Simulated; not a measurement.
# Se2Sb2, a composed functional with spin-orbit coupling: a self-consistent calculation at fixed positions

Program: an electronic-structure code (development build), plane waves with its own PAW datasets. The cell is a known structure type with other elements put in, at an estimated volume. It was generated, and needn't be a real material.

## Input

Lengths are in Å, energies in eV and positions fractional. Keys for the starting density, mixing and convergence are left out.

```yaml
crystal:
  lattice:
    - [2.043842, 3.540036, 0.0]
    - [-2.043842, 3.540036, 0.0]
    - [0.0, 0.0, 6.352398]
  atoms:
    - { symbol: Se, position: [0.0, 0.0, 0.0] }
    - { symbol: Se, position: [0.0, 0.0, 0.5] }
    - { symbol: Sb, position: [0.33333, 0.33334, 0.25] }
    - { symbol: Sb, position: [0.66666, 0.66667, 0.75] }
kpoints:
  mp_grid: { grid: [3, 3, 2], shift: [0, 0, 0] }
magnetization:
  noncollinear: true
  spin_orbit: true
scf:
  occupations: { method: fermi_dirac, width: 0.0105 }
hamiltonian:
  pseudopotentials: { kind: paw_fr }
  xc:
    exchange: pbe
    correlation: pbe
    exx: [{ coeff: 0.27, omega: 0.903 }, { coeff: 0.078 }]
basis:
  ecutwfc: 420
```

## Result

The hybrid ran on the mesh above. Its free energy and density were then corrected to a 5×5×3 mesh, by adding the change that a PBE run showed between the two meshes.

- Free energy: -23909.6727 eV per cell, -5977.4182 eV per atom (its zero depends on the PAW datasets)
- Valence electrons: 62
- k-points at the start of the run: 6
- Spin: spinor wavefunctions, with every site's spin moment under 0.01 μB

Electrons near each atom are the smooth valence density's integral over a sphere (radii in Å: Se 1.40, Sb 1.40). The spheres may overlap, only waves up to 11 Å⁻¹ are summed, and the values aren't ionic charges.

| Atom | Electrons |
|---|---|
| Se 1 | 15.07 |
| Se 2 | 15.07 |
| Sb 3 | 13.01 |
| Sb 4 | 13.01 |

Long-wave Fourier components of the smooth valence density, as its integral over the cell times exp(-iG·r), in electrons:

| h k l | d, Å | Re | Im |
|---|---|---|---|
| 0 1 0 | 3.540 | 14.0 | 0.00 |
| 1 0 0 | 3.540 | 14.0 | 0.00 |
| 1 1 0 | 3.540 | 14.0 | 0.00 |
| 0 0 2 | 3.176 | 3.99 | 0.00 |
| 0 1 1 | 3.092 | -15.7 | 0.00 |
| 0 1 -1 | 3.092 | 15.7 | 0.00 |
| 1 0 1 | 3.092 | -15.7 | 0.00 |
| 1 0 -1 | 3.092 | 15.7 | 0.00 |
| 1 1 1 | 3.092 | 15.7 | 0.00 |
| 1 1 -1 | 3.092 | -15.7 | 0.00 |
| 0 1 2 | 2.364 | 25.2 | 0.00 |
| 0 1 -2 | 2.364 | 25.2 | 0.00 |
| 1 0 2 | 2.364 | 25.2 | 0.00 |
| 1 0 -2 | 2.364 | 25.2 | 0.00 |

This state isn't known to be the ground state.
